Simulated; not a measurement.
# Si16C15Be, r2SCAN: a self-consistent calculation at fixed positions

Program: an electronic-structure code (development build), plane waves with its own PAW datasets. The cell is a crystal's, with a point defect. It was generated, and needn't be a real material.

## Input

Lengths are in Å, energies in eV and positions fractional. Keys for the starting density, mixing and convergence are left out.

```yaml
crystal:
  lattice:
    - [6.23975687, 0.0, 0.0]
    - [-3.11987844, 5.40378796, 0.0]
    - [0.0, 0.0, 10.07720735]
  atoms:
    - { symbol: Si, position: [0.166666667, 0.833333333, 0.0] }
    - { symbol: Si, position: [0.166666667, 0.833333333, 0.5] }
    - { symbol: Si, position: [0.175140478, 0.337570239, 0.001537997] }
    - { symbol: Si, position: [0.166666667, 0.333333333, 0.5] }
    - { symbol: Si, position: [0.662429761, 0.824859522, 0.001537997] }
    - { symbol: Si, position: [0.666666667, 0.833333333, 0.5] }
    - { symbol: Si, position: [0.662429761, 0.337570239, 0.001537997] }
    - { symbol: Si, position: [0.666666667, 0.333333333, 0.5] }
    - { symbol: Si, position: [0.333333333, 0.666666667, 0.25] }
    - { symbol: Si, position: [0.333333333, 0.666666667, 0.75] }
    - { symbol: Si, position: [0.333333333, 0.166666667, 0.25] }
    - { symbol: Si, position: [0.333333333, 0.166666667, 0.75] }
    - { symbol: Si, position: [0.833333333, 0.666666667, 0.25] }
    - { symbol: Si, position: [0.833333333, 0.666666667, 0.75] }
    - { symbol: Si, position: [0.833333333, 0.166666667, 0.25] }
    - { symbol: Si, position: [0.833333333, 0.166666667, 0.745202789] }
    - { symbol: C, position: [0.166666667, 0.833333333, 0.1895] }
    - { symbol: C, position: [0.166666667, 0.833333333, 0.6895] }
    - { symbol: C, position: [0.166666667, 0.333333333, 0.1895] }
    - { symbol: C, position: [0.166666667, 0.333333333, 0.6895] }
    - { symbol: C, position: [0.666666667, 0.833333333, 0.1895] }
    - { symbol: C, position: [0.666666667, 0.833333333, 0.6895] }
    - { symbol: C, position: [0.666666667, 0.333333333, 0.1895] }
    - { symbol: C, position: [0.666666667, 0.333333333, 0.6895] }
    - { symbol: C, position: [0.333333333, 0.666666667, 0.4395] }
    - { symbol: C, position: [0.333333333, 0.666666667, 0.9395] }
    - { symbol: C, position: [0.333333333, 0.166666667, 0.4395] }
    - { symbol: C, position: [0.333333333, 0.166666667, 0.9395] }
    - { symbol: C, position: [0.833333333, 0.666666667, 0.4395] }
    - { symbol: C, position: [0.833333333, 0.666666667, 0.9395] }
    - { symbol: C, position: [0.833333333, 0.166666667, 0.4395] }
    - { symbol: Be, position: [0.833333333, 0.166666667, 0.9395], spin: 2.0 }
kpoints:
  mp_grid: { grid: [4, 4, 2], shift: [0.0, 0.0, 0.5] }
magnetization:
  spin_polarized: true
scf:
  occupations: { method: fermi_dirac }
hamiltonian:
  pseudopotentials: { kind: paw }
  xc: r2scan
basis:
  ecutwfc: 500
```

## Result

- Free energy: -14096.7693 eV per cell, -440.5240 eV per atom (its zero depends on the PAW datasets)
- Energy extrapolated to zero smearing: -14096.7135 eV per cell
- Valence electrons: 126
- k-points at the start of the run: 5
- Spin: collinear
- Total spin moment of the cell: about -0.7 μB

Electrons near each atom are the smooth valence density's integral over a sphere (radii in Å: Si 1.40, C 1.06, Be 1.31). The spheres may overlap, only waves up to 11 Å⁻¹ are summed, and the values aren't ionic charges. The spin moments are the program's own, from other spheres that don't overlap.

| Atom | Electrons | Spin moment, μB |
|---|---|---|
| Si 1 | 4.39 | 0.00 |
| Si 2 | 4.41 | 0.00 |
| Si 3 | 4.36 | -0.01 |
| Si 4 | 4.41 | 0.00 |
| Si 5 | 4.36 | -0.01 |
| Si 6 | 4.41 | 0.00 |
| Si 7 | 4.36 | -0.01 |
| Si 8 | 4.41 | 0.00 |
| Si 9 | 4.41 | 0.00 |
| Si 10 | 4.40 | 0.00 |
| Si 11 | 4.41 | 0.00 |
| Si 12 | 4.40 | 0.00 |
| Si 13 | 4.41 | 0.00 |
| Si 14 | 4.40 | 0.00 |
| Si 15 | 4.39 | 0.00 |
| Si 16 | 4.37 | -0.04 |
| C 17 | 4.24 | 0.00 |
| C 18 | 4.24 | 0.00 |
| C 19 | 4.24 | -0.02 |
| C 20 | 4.24 | -0.02 |
| C 21 | 4.24 | -0.02 |
| C 22 | 4.24 | -0.02 |
| C 23 | 4.24 | -0.02 |
| C 24 | 4.24 | -0.02 |
| C 25 | 4.24 | -0.01 |
| C 26 | 4.24 | -0.01 |
| C 27 | 4.24 | -0.01 |
| C 28 | 4.24 | -0.01 |
| C 29 | 4.24 | -0.01 |
| C 30 | 4.24 | -0.01 |
| C 31 | 4.24 | 0.00 |
| Be 32 | 3.26 | -0.10 |

Long-wave Fourier components of the smooth valence density, as its integral over the cell times exp(-iG·r), in electrons:

| h k l | d, Å | Re | Im |
|---|---|---|---|
| 0 0 1 | 10.077 | -1.90 | -0.82 |
| 0 1 0 | 5.404 | -1.17 | 1.72 |
| 1 0 0 | 5.404 | -1.17 | -1.72 |
| 1 -1 0 | 5.404 | 1.17 | -1.72 |
| 0 0 2 | 5.039 | -1.31 | -1.56 |
| 0 1 1 | 4.762 | -1.67 | 1.32 |
| 0 1 -1 | 4.762 | -0.50 | 1.94 |
| 1 0 1 | 4.762 | -0.50 | -1.94 |
| 1 0 -1 | 4.762 | -1.67 | -1.32 |
| 1 -1 1 | 4.762 | 1.67 | -1.32 |
| 1 -1 -1 | 4.762 | 0.50 | -1.94 |
| 0 1 2 | 3.685 | -1.93 | 0.55 |
| 0 1 -2 | 3.685 | 0.36 | 1.82 |
| 1 0 2 | 3.685 | 0.36 | -1.82 |

This state isn't known to be the ground state.
